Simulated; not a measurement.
# Dy2Te2, PBE +U: a self-consistent calculation at fixed positions

Program: an electronic-structure code (development build), plane waves with its own PAW datasets. The cell matches entry 9008626 of the Crystallography Open Database, at 1.003 times its volume per atom.

## Input

Lengths are in Å, energies in eV and positions fractional. Keys for the starting density, mixing and convergence are left out.

```yaml
crystal:
  lattice:
    - [3.04916761, 3.04916761, 6.09833521]
    - [-3.04916761, 3.04916761, 0.0]
    - [3.04916761, 3.04916761, 0.0]
  atoms:
    - { symbol: Dy, position: [0.0, 0.0, 0.0], spin: 5.0 }
    - { symbol: Dy, position: [0.5, 0.5, 0.0], spin: -5.0 }
    - { symbol: Te, position: [0.0, 0.5, 0.5] }
    - { symbol: Te, position: [0.5, 0.0, 0.5] }
kpoints:
  mp_grid: { grid: [3, 4, 5], shift: [0.0, 0.0, 0.0] }
magnetization:
  spin_polarized: true
scf:
  occupations: { method: tetrahedron }
hamiltonian:
  pseudopotentials: { kind: paw }
  xc: pbe
  hubbard:
    projectors: all-electron-ortho-atomic
    sites: [{ species: Dy, l: f, u_eff: 5.2 }]
basis:
  ecutwfc: 420
```

## Result

- Free energy: -35175.1029 eV per cell, -8793.7757 eV per atom (its zero depends on the PAW datasets)
- Valence electrons: 72
- k-points at the start of the run: 24
- Spin: collinear
- Total spin moment of the cell: about 0.0 μB

Electrons near each atom are the smooth valence density's integral over a sphere (radii in Å: Dy 1.40, Te 1.40). The spheres may overlap, only waves up to 11 Å⁻¹ are summed, and the values aren't ionic charges. The spin moments are the program's own, from other spheres that don't overlap.

| Atom | Electrons | Spin moment, μB |
|---|---|---|
| Dy 1 | 17.99 | 4.14 |
| Dy 2 | 17.99 | -4.14 |
| Te 3 | 14.35 | -0.01 |
| Te 4 | 14.35 | 0.01 |

Long-wave Fourier components of the smooth valence density, as its integral over the cell times exp(-iG·r), in electrons:

| h k l | d, Å | Re | Im |
|---|---|---|---|
| 1 -1 0 | 3.521 | 6.73 | 0.00 |
| 2 0 1 | 3.521 | 6.73 | 0.00 |
| 1 1 0 | 3.521 | 6.73 | 0.00 |
| 0 0 1 | 3.521 | 6.72 | 0.00 |
| 1 1 1 | 3.049 | 44.9 | 0.00 |
| 1 -1 1 | 3.049 | 44.9 | 0.00 |
| 2 0 0 | 3.049 | 44.9 | 0.00 |
| 0 2 0 | 2.156 | 32.3 | 0.00 |
| 2 0 2 | 2.156 | 32.3 | 0.00 |
| 3 -1 1 | 2.156 | 32.3 | 0.00 |
| 3 1 1 | 2.156 | 32.3 | 0.00 |
| 1 1 -1 | 2.156 | 32.3 | 0.00 |
| 1 -1 -1 | 2.156 | 32.3 | 0.00 |
| 0 2 1 | 1.839 | 5.23 | 0.00 |

A later search on this cell and these settings reached a lower state, so the state above isn't the ground state. An open f shell has many self-consistent states, and a run often ends in a higher one.
